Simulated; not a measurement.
# Rb2Li2Cr2O8, r2SCAN +U: a self-consistent calculation at fixed positions

Program: an electronic-structure code (development build), plane waves with its own PAW datasets. The cell matches entry 2100902 of the Crystallography Open Database, at 0.965 times its volume per atom.

## Input

Lengths are in Å, energies in eV and positions fractional. Keys for the starting density, mixing and convergence are left out.

```yaml
crystal:
  lattice:
    - [5.33767443, 0.0, 0.0]
    - [-2.66883721, 4.62256577, 0.0]
    - [0.0, 0.0, 9.06557874]
  atoms:
    - { symbol: Rb, position: [0.0, 0.0, 0.0] }
    - { symbol: Rb, position: [0.0, 0.0, 0.5] }
    - { symbol: Li, position: [0.3333, 0.6667, 0.182] }
    - { symbol: Li, position: [0.6667, 0.3333, 0.682] }
    - { symbol: Cr, position: [0.3333, 0.6667, 0.7951] }
    - { symbol: Cr, position: [0.6667, 0.3333, 0.2951] }
    - { symbol: O, position: [0.3333, 0.6667, 0.9731] }
    - { symbol: O, position: [0.6667, 0.3333, 0.4731] }
    - { symbol: O, position: [0.3864, 0.349, 0.2387] }
    - { symbol: O, position: [0.651, 0.0374, 0.2387] }
    - { symbol: O, position: [0.9626, 0.6136, 0.2387] }
    - { symbol: O, position: [0.349, 0.3864, 0.7387] }
    - { symbol: O, position: [0.0374, 0.651, 0.7387] }
    - { symbol: O, position: [0.6136, 0.9626, 0.7387] }
kpoints:
  mp_grid: { grid: [4, 4, 2], shift: [0.0, 0.0, 0.0] }
magnetization:
  spin_polarized: true
scf:
  occupations: { method: methfessel_paxton, width: 0.0232 }
hamiltonian:
  pseudopotentials: { kind: paw }
  xc: r2scan
  hubbard:
    projectors: all-electron-ortho-atomic
    sites: [{ species: Cr, l: d, u_eff: 1.55 }]
basis:
  ecutwfc: 500
```

## Result

- Free energy: -18285.8359 eV per cell, -1306.1311 eV per atom (its zero depends on the PAW datasets)
- Energy extrapolated to zero smearing: -18285.8359 eV per cell
- Valence electrons: 100
- k-points at the start of the run: 14
- Spin: collinear, with every site's spin moment under 0.01 μB

Electrons near each atom are the smooth valence density's integral over a sphere (radii in Å: Rb 1.40, Li 1.40, Cr 1.40, O 0.95). The spheres may overlap, only waves up to 11 Å⁻¹ are summed, and the values aren't ionic charges.

| Atom | Electrons |
|---|---|
| Rb 1 | 7.46 |
| Rb 2 | 7.46 |
| Li 3 | 3.80 |
| Li 4 | 3.80 |
| Cr 5 | 17.31 |
| Cr 6 | 17.31 |
| O 7 | 5.78 |
| O 8 | 5.78 |
| O 9 | 5.76 |
| O 10 | 5.77 |
| O 11 | 5.76 |
| O 12 | 5.76 |
| O 13 | 5.77 |
| O 14 | 5.76 |

Long-wave Fourier components of the smooth valence density, as its integral over the cell times exp(-iG·r), in electrons:

| h k l | d, Å | Re | Im |
|---|---|---|---|
| 0 1 0 | 4.623 | -10.4 | 0.00 |
| 1 0 0 | 4.623 | -10.4 | 0.00 |
| 1 -1 0 | 4.623 | -10.5 | 0.00 |
| 0 0 2 | 4.533 | -31.5 | 7.57 |
| 0 1 1 | 4.118 | -20.1 | 15.5 |
| 0 1 -1 | 4.118 | 20.1 | 15.5 |
| 1 0 1 | 4.118 | 20.1 | -15.5 |
| 1 0 -1 | 4.118 | -20.1 | -15.5 |
| 1 -1 1 | 4.118 | -20.1 | 15.5 |
| 1 -1 -1 | 4.118 | 20.1 | 15.5 |
| 0 1 2 | 3.236 | 17.4 | -4.73 |
| 0 1 -2 | 3.236 | 17.4 | 4.73 |
| 1 0 2 | 3.236 | 17.4 | -4.73 |
| 1 0 -2 | 3.236 | 17.4 | 4.73 |

This state isn't known to be the ground state.
